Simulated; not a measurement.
# I2Na2O4H8, r2SCAN: a self-consistent calculation at fixed positions

Program: an electronic-structure code (development build), plane waves with its own PAW datasets. The cell is a known structure type with other elements put in, at an estimated volume, with no exact symmetry. It was generated, and needn't be a real material.

## Input

Lengths are in Å, energies in eV and positions fractional. Keys for the starting density, mixing and convergence are left out.

```yaml
crystal:
  lattice:
    - [5.80808946, 0.00364047, -0.00919803]
    - [-2.88739727, 6.25567991, 0.00440829]
    - [-1.02412817, -3.00044365, 6.14669695]
  atoms:
    - { symbol: I, position: [0.137772, 0.877636, 0.22266] }
    - { symbol: I, position: [0.859879, 0.121059, 0.774036] }
    - { symbol: Na, position: [0.823328, 0.635465, 0.478785] }
    - { symbol: Na, position: [0.17485, 0.356068, 0.516426] }
    - { symbol: O, position: [0.380281, 0.514141, 0.281401] }
    - { symbol: O, position: [0.616888, 0.484596, 0.71021] }
    - { symbol: O, position: [0.225049, 0.721636, 0.715042] }
    - { symbol: O, position: [0.791026, 0.285573, 0.296912] }
    - { symbol: H, position: [0.38748, 0.843509, 0.735466] }
    - { symbol: H, position: [0.618199, 0.15735, 0.272045] }
    - { symbol: H, position: [0.226108, 0.753964, 0.857975] }
    - { symbol: H, position: [0.791509, 0.259322, 0.146378] }
    - { symbol: H, position: [0.27093, 0.376095, 0.150082] }
    - { symbol: H, position: [0.721274, 0.619355, 0.84971] }
    - { symbol: H, position: [0.346379, 0.628092, 0.275962] }
    - { symbol: H, position: [0.65968, 0.366245, 0.716549] }
kpoints:
  mp_grid: { grid: [4, 3, 3], shift: [0.0, 0.0, 0.5] }
magnetization:
  spin_polarized: false
scf:
  occupations: { method: fermi_dirac }
  lower_state_search: "off"
hamiltonian:
  pseudopotentials: { kind: paw }
  xc: r2scan
basis:
  ecutwfc: 500
```

## Result

- Free energy: -20442.8107 eV per cell, -1277.6757 eV per atom (its zero depends on the PAW datasets)
- Energy extrapolated to zero smearing: -20442.8107 eV per cell
- Valence electrons: 84
- k-points at the start of the run: 19
- Spin: not polarised

Electrons near each atom are the smooth valence density's integral over a sphere (radii in Å: I 1.40, Na 1.40, O 0.95, H 0.66). The spheres may overlap, only waves up to 11 Å⁻¹ are summed, and the values aren't ionic charges.

| Atom | Electrons |
|---|---|
| I 1 | 15.18 |
| I 2 | 15.18 |
| Na 3 | 8.41 |
| Na 4 | 8.41 |
| O 5 | 6.13 |
| O 6 | 6.05 |
| O 7 | 6.12 |
| O 8 | 6.03 |
| H 9 | 1.21 |
| H 10 | 1.07 |
| H 11 | 1.14 |
| H 12 | 0.98 |
| H 13 | 1.12 |
| H 14 | 1.07 |
| H 15 | 1.26 |
| H 16 | 1.08 |

Long-wave Fourier components of the smooth valence density, as its integral over the cell times exp(-iG·r), in electrons:

| h k l | d, Å | Re | Im |
|---|---|---|---|
| 0 0 1 | 6.145 | -15.4 | -0.15 |
| 0 1 0 | 5.623 | -4.13 | -0.20 |
| 0 1 -1 | 5.529 | 6.63 | 0.34 |
| 1 -1 0 | 5.254 | -1.26 | 0.28 |
| 1 0 0 | 4.967 | 17.2 | -0.02 |
| 1 0 -1 | 4.716 | 13.5 | 0.00 |
| 1 -1 1 | 4.104 | -22.2 | -0.29 |
| 1 -1 -1 | 3.891 | 11.6 | 0.29 |
| 0 1 1 | 3.461 | 20.6 | 1.41 |
| 0 1 -2 | 3.395 | -18.1 | -0.32 |
| 1 1 -1 | 3.388 | 12.2 | 0.20 |
| 1 0 1 | 3.351 | -15.3 | -1.41 |
| 1 -2 1 | 3.280 | -22.4 | -0.32 |
| 1 -2 0 | 3.241 | -33.8 | 0.59 |

This state isn't known to be the ground state.
